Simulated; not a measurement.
# VRh3, PBEsol with spin-orbit coupling: a self-consistent calculation at fixed positions

Program: an electronic-structure code (development build), plane waves with its own PAW datasets. The cell is strained, with displaced atoms. It was generated, and needn't be a real material.

## Input

Lengths are in Å, energies in eV and positions fractional. Keys for the starting density, mixing and convergence are left out.

```yaml
crystal:
  lattice:
    - [3.858641, 0.01375, 0.035685]
    - [0.01375, 3.863834, 0.01626]
    - [0.035685, 0.01626, 3.990805]
  atoms:
    - { symbol: V, position: [0.131952, 0.926714, 0.924363] }
    - { symbol: Rh, position: [0.019864, 0.499877, 0.550591] }
    - { symbol: Rh, position: [0.513816, 0.997334, 0.440296] }
    - { symbol: Rh, position: [0.54223, 0.467959, 0.006508] }
kpoints:
  mp_grid: { grid: [5, 5, 5], shift: [0.0, 0.5, 0.5] }
magnetization:
  noncollinear: true
  spin_orbit: true
scf:
  occupations: { method: cold, width: 0.2016 }
hamiltonian:
  pseudopotentials: { kind: paw_fr }
  xc: pbesol
basis:
  ecutwfc: 420
```

## Result

- Free energy: -21907.1770 eV per cell, -5476.7942 eV per atom (its zero depends on the PAW datasets)
- Energy extrapolated to zero smearing: -21907.1799 eV per cell
- Valence electrons: 64
- k-points at the start of the run: 63
- Spin: spinor wavefunctions, with every site's spin moment under 0.01 μB

Electrons near each atom are the smooth valence density's integral over a sphere (radii in Å: V 1.40, Rh 1.40). The spheres may overlap, only waves up to 11 Å⁻¹ are summed, and the values aren't ionic charges.

| Atom | Electrons |
|---|---|
| V 1 | 12.54 |
| Rh 2 | 16.40 |
| Rh 3 | 16.38 |
| Rh 4 | 16.40 |

Long-wave Fourier components of the smooth valence density, as the integral over the cell of the density times exp(-iG·r), in electrons:

| h k l | d, Å | Re | Im |
|---|---|---|---|
| 0 0 1 | 3.990 | -2.64 | 3.32 |
| 0 1 0 | 3.864 | -3.77 | 2.01 |
| 1 0 0 | 3.858 | -5.76 | -4.37 |
| 1 0 1 | 2.799 | -1.66 | 7.46 |
| 0 1 1 | 2.787 | -5.02 | -2.23 |
| 0 1 -1 | 2.764 | -1.76 | 4.11 |
| 1 0 -1 | 2.749 | -8.48 | -11.6 |
| 1 1 0 | 2.740 | -2.56 | -1.53 |
| 1 -1 0 | 2.720 | -8.59 | -9.58 |
| 1 1 1 | 2.279 | 29.1 | -1.16 |
| 1 -1 1 | 2.255 | 25.9 | -9.76 |
| 1 -1 -1 | 2.240 | 20.3 | -11.5 |
| 1 1 -1 | 2.239 | 26.7 | -6.81 |
| 0 0 2 | 1.995 | 19.9 | 4.60 |

This state isn't known to be the ground state.
